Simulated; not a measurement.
# Sc10Sn6, a composed functional: a self-consistent calculation at fixed positions

Program: an electronic-structure code (development build), plane waves with its own PAW datasets. The cell is strained, with displaced atoms. It was generated, and needn't be a real material.

## Input

Lengths are in Å, energies in eV and positions fractional. Keys for the starting density, mixing and convergence are left out.

```yaml
crystal:
  lattice:
    - [8.500605, -0.003116, 0.06349]
    - [-4.253001, 7.481032, -0.122029]
    - [0.046041, -0.0756, 5.986737]
  atoms:
    - { symbol: Sc, position: [0.226594, 0.004968, 0.28206] }
    - { symbol: Sc, position: [0.281778, 0.272836, 0.71586] }
    - { symbol: Sc, position: [0.967953, 0.243268, 0.246218] }
    - { symbol: Sc, position: [0.792296, 0.026511, 0.745403] }
    - { symbol: Sc, position: [0.726502, 0.731785, 0.290354] }
    - { symbol: Sc, position: [0.016798, 0.806173, 0.726028] }
    - { symbol: Sc, position: [0.347655, 0.668972, 0.986549] }
    - { symbol: Sc, position: [0.675607, 0.385729, 0.499699] }
    - { symbol: Sc, position: [0.673943, 0.311156, 0.046373] }
    - { symbol: Sc, position: [0.304299, 0.671276, 0.565503] }
    - { symbol: Sn, position: [0.588041, 0.002611, 0.231645] }
    - { symbol: Sn, position: [0.614161, 0.598406, 0.773208] }
    - { symbol: Sn, position: [0.99145, 0.605837, 0.213182] }
    - { symbol: Sn, position: [0.40537, 0.993415, 0.681028] }
    - { symbol: Sn, position: [0.388824, 0.396108, 0.229344] }
    - { symbol: Sn, position: [0.000495, 0.398913, 0.745693] }
kpoints:
  mp_grid: { grid: [3, 3, 3], shift: [0.5, 0.0, 0.5] }
magnetization:
  spin_polarized: false
scf:
  occupations: { method: fermi_dirac }
  lower_state_search: "off"
hamiltonian:
  pseudopotentials: { kind: paw }
  xc: { exchange: r2scan, correlation: pbesol }
basis:
  ecutwfc: 500
```

## Result

- Free energy: -57734.6387 eV per cell, -3608.4149 eV per atom (its zero depends on the PAW datasets)
- Energy extrapolated to zero smearing: -57734.4493 eV per cell
- Valence electrons: 194
- k-points at the start of the run: 14
- Spin: not polarised

Electrons near each atom are the smooth valence density's integral over a sphere (radii in Å: Sc 1.40, Sn 1.40). The spheres may overlap, only waves up to 11 Å⁻¹ are summed, and the values aren't ionic charges.

| Atom | Electrons |
|---|---|
| Sc 1 | 9.37 |
| Sc 2 | 9.40 |
| Sc 3 | 9.37 |
| Sc 4 | 9.33 |
| Sc 5 | 9.38 |
| Sc 6 | 9.35 |
| Sc 7 | 9.58 |
| Sc 8 | 9.62 |
| Sc 9 | 9.63 |
| Sc 10 | 9.70 |
| Sn 11 | 12.50 |
| Sn 12 | 12.55 |
| Sn 13 | 12.46 |
| Sn 14 | 12.54 |
| Sn 15 | 12.49 |
| Sn 16 | 12.51 |

Long-wave Fourier components of the smooth valence density, as the integral over the cell of the density times exp(-iG·r), in electrons:

| h k l | d, Å | Re | Im |
|---|---|---|---|
| 0 1 0 | 7.478 | -15.0 | -0.60 |
| 1 -1 0 | 7.391 | -12.5 | -2.44 |
| 1 0 0 | 7.388 | -13.0 | 1.35 |
| 0 0 1 | 5.985 | -5.20 | 1.25 |
| 0 1 -1 | 4.730 | -1.35 | -1.20 |
| 1 -1 1 | 4.710 | -7.69 | 9.89 |
| 1 0 1 | 4.653 | 5.98 | 6.53 |
| 1 0 -1 | 4.648 | -6.44 | 3.18 |
| 0 1 1 | 4.617 | -11.5 | -1.73 |
| 1 -1 -1 | 4.595 | 3.58 | 6.04 |
| 1 -2 0 | 4.301 | -15.7 | -0.71 |
| 1 1 0 | 4.299 | -3.48 | -3.32 |
| 2 -1 0 | 4.250 | -10.7 | 1.42 |
| 0 2 0 | 3.739 | 5.02 | 2.17 |

This state isn't known to be the ground state.
